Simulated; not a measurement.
# Pt2Al4, r2SCAN: a self-consistent calculation at fixed positions

Program: an electronic-structure code (development build), plane waves with its own PAW datasets. The cell is a crystal's, with a point defect. It was generated, and needn't be a real material.

## Input

Lengths are in Å, energies in eV and positions fractional. Keys for the starting density, mixing and convergence are left out.

```yaml
crystal:
  lattice:
    - [-2.935128, 5.804159, 2.925318]
    - [2.873904, -0.000135, 2.864364]
    - [2.87718, 2.874811, -0.003411]
  atoms:
    - { symbol: Pt, position: [0.002909, 0.00206, 0.00186] }
    - { symbol: Al, position: [0.496386, 0.519576, 0.978772] }
    - { symbol: Pt, position: [0.119627, 0.384617, 0.258795] }
    - { symbol: Al, position: [0.622695, 0.899967, 0.234829] }
    - { symbol: Al, position: [0.374405, 0.129988, 0.750533] }
    - { symbol: Al, position: [0.872979, 0.614092, 0.737788] }
kpoints:
  mp_grid: { grid: [3, 5, 5], shift: [0.5, 0.0, 0.5] }
magnetization:
  spin_polarized: false
scf:
  occupations: { method: fermi_dirac, width: 0.035 }
  lower_state_search: "off"
hamiltonian:
  pseudopotentials: { kind: paw }
  xc: r2scan
basis:
  ecutwfc: 500
```

## Result

- Free energy: -27235.8899 eV per cell, -4539.3150 eV per atom (its zero depends on the PAW datasets)
- Energy extrapolated to zero smearing: -27235.8853 eV per cell
- Valence electrons: 48
- k-points at the start of the run: 38
- Spin: not polarised

Electrons near each atom are the smooth valence density's integral over a sphere (radii in Å: Pt 1.40, Al 1.40). The spheres may overlap, only waves up to 11 Å⁻¹ are summed, and the values aren't ionic charges.

| Atom | Electrons |
|---|---|
| Pt 1 | 17.63 |
| Al 2 | 2.74 |
| Pt 3 | 17.35 |
| Al 4 | 2.35 |
| Al 5 | 2.35 |
| Al 6 | 2.45 |

Long-wave Fourier components of the smooth valence density, as its integral over the cell times exp(-iG·r), in electrons:

| h k l | d, Å | Re | Im |
|---|---|---|---|
| 1 0 0 | 6.735 | 24.2 | -9.85 |
| 1 0 1 | 3.469 | 2.97 | -8.36 |
| 0 1 1 | 3.468 | 4.41 | 8.51 |
| 0 1 0 | 3.460 | 2.80 | -7.71 |
| 2 0 0 | 3.368 | 13.6 | -11.6 |
| 0 0 1 | 3.325 | 12.0 | -11.2 |
| 1 -1 0 | 3.320 | 11.4 | 11.2 |
| 1 1 1 | 3.320 | 13.8 | 10.6 |
| 1 -1 -1 | 2.891 | -0.64 | -1.44 |
| 2 0 1 | 2.888 | -0.75 | -0.60 |
| 1 1 0 | 2.881 | -0.73 | -0.02 |
| 1 0 -1 | 2.655 | 15.3 | 7.24 |
| 2 -1 0 | 2.654 | 15.1 | 7.18 |
| 2 1 1 | 2.650 | 16.3 | 5.76 |

This state isn't known to be the ground state.
